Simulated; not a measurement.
# Be4V2C4, PBE: a self-consistent calculation at fixed positions

Program: an electronic-structure code (development build), plane waves with its own PAW datasets. The cell is a known structure type with other elements put in, then strained and with its atoms displaced. It was generated, and needn't be a real material.

## Input

Lengths are in Å, energies in eV and positions fractional. Keys for the starting density, mixing and convergence are left out.

```yaml
crystal:
  lattice:
    - [2.750967, 0.029283, 0.040073]
    - [1.327854, -4.463546, 0.066707]
    - [-0.098272, 0.070368, -6.801329]
  atoms:
    - { symbol: Be, position: [0.150597, 0.714764, 0.933401] }
    - { symbol: Be, position: [0.851422, 0.281958, 0.439254] }
    - { symbol: Be, position: [0.859153, 0.278729, 0.075285] }
    - { symbol: Be, position: [0.149063, 0.722011, 0.568389] }
    - { symbol: V, position: [0.403674, 0.174453, 0.749637] }
    - { symbol: V, position: [0.612293, 0.811735, 0.251351] }
    - { symbol: C, position: [0.77506, 0.493462, 0.756019] }
    - { symbol: C, position: [0.242514, 0.515921, 0.25752] }
    - { symbol: C, position: [0.467935, 0.01674, 0.993595] }
    - { symbol: C, position: [0.508927, 0.001775, 0.506593] }
kpoints:
  mp_grid: { grid: [7, 4, 3], shift: [0.0, 0.5, 0.0] }
magnetization:
  spin_polarized: false
scf:
  occupations: { method: fermi_dirac }
  lower_state_search: "off"
hamiltonian:
  pseudopotentials: { kind: paw }
  xc: pbe
basis:
  ecutwfc: 420
```

## Result

- Free energy: -7196.1269 eV per cell, -719.6127 eV per atom (its zero depends on the PAW datasets)
- Energy extrapolated to zero smearing: -7196.0795 eV per cell
- Valence electrons: 50
- k-points at the start of the run: 42
- Spin: not polarised

Electrons near each atom are the smooth valence density's integral over a sphere (radii in Å: Be 1.31, V 1.40, C 1.06). The spheres may overlap, only waves up to 11 Å⁻¹ are summed, and the values aren't ionic charges.

| Atom | Electrons |
|---|---|
| Be 1 | 2.35 |
| Be 2 | 2.35 |
| Be 3 | 2.42 |
| Be 4 | 2.37 |
| V 5 | 13.67 |
| V 6 | 13.44 |
| C 7 | 3.86 |
| C 8 | 3.93 |
| C 9 | 4.14 |
| C 10 | 4.19 |

Long-wave Fourier components of the smooth valence density, as its integral over the cell times exp(-iG·r), in electrons:

| h k l | d, Å | Re | Im |
|---|---|---|---|
| 0 0 1 | 6.798 | -0.21 | 0.30 |
| 0 1 0 | 4.477 | 7.99 | 0.18 |
| 0 1 -1 | 3.776 | -16.6 | -1.31 |
| 0 1 1 | 3.703 | 16.3 | 0.64 |
| 0 0 2 | 3.399 | -16.2 | 0.48 |
| 0 1 -2 | 2.735 | 2.33 | -0.32 |
| 0 1 2 | 2.680 | 1.82 | -1.02 |
| 1 0 0 | 2.645 | -14.9 | 0.24 |
| 1 1 0 | 2.613 | -16.6 | 0.02 |
| 1 0 -1 | 2.483 | -5.26 | 0.01 |
| 1 1 -1 | 2.467 | 3.30 | 0.00 |
| 1 0 1 | 2.447 | 5.43 | -0.81 |
| 1 1 1 | 2.411 | -3.17 | -0.89 |
| 0 0 3 | 2.266 | 0.20 | 0.46 |

This state isn't known to be the ground state.
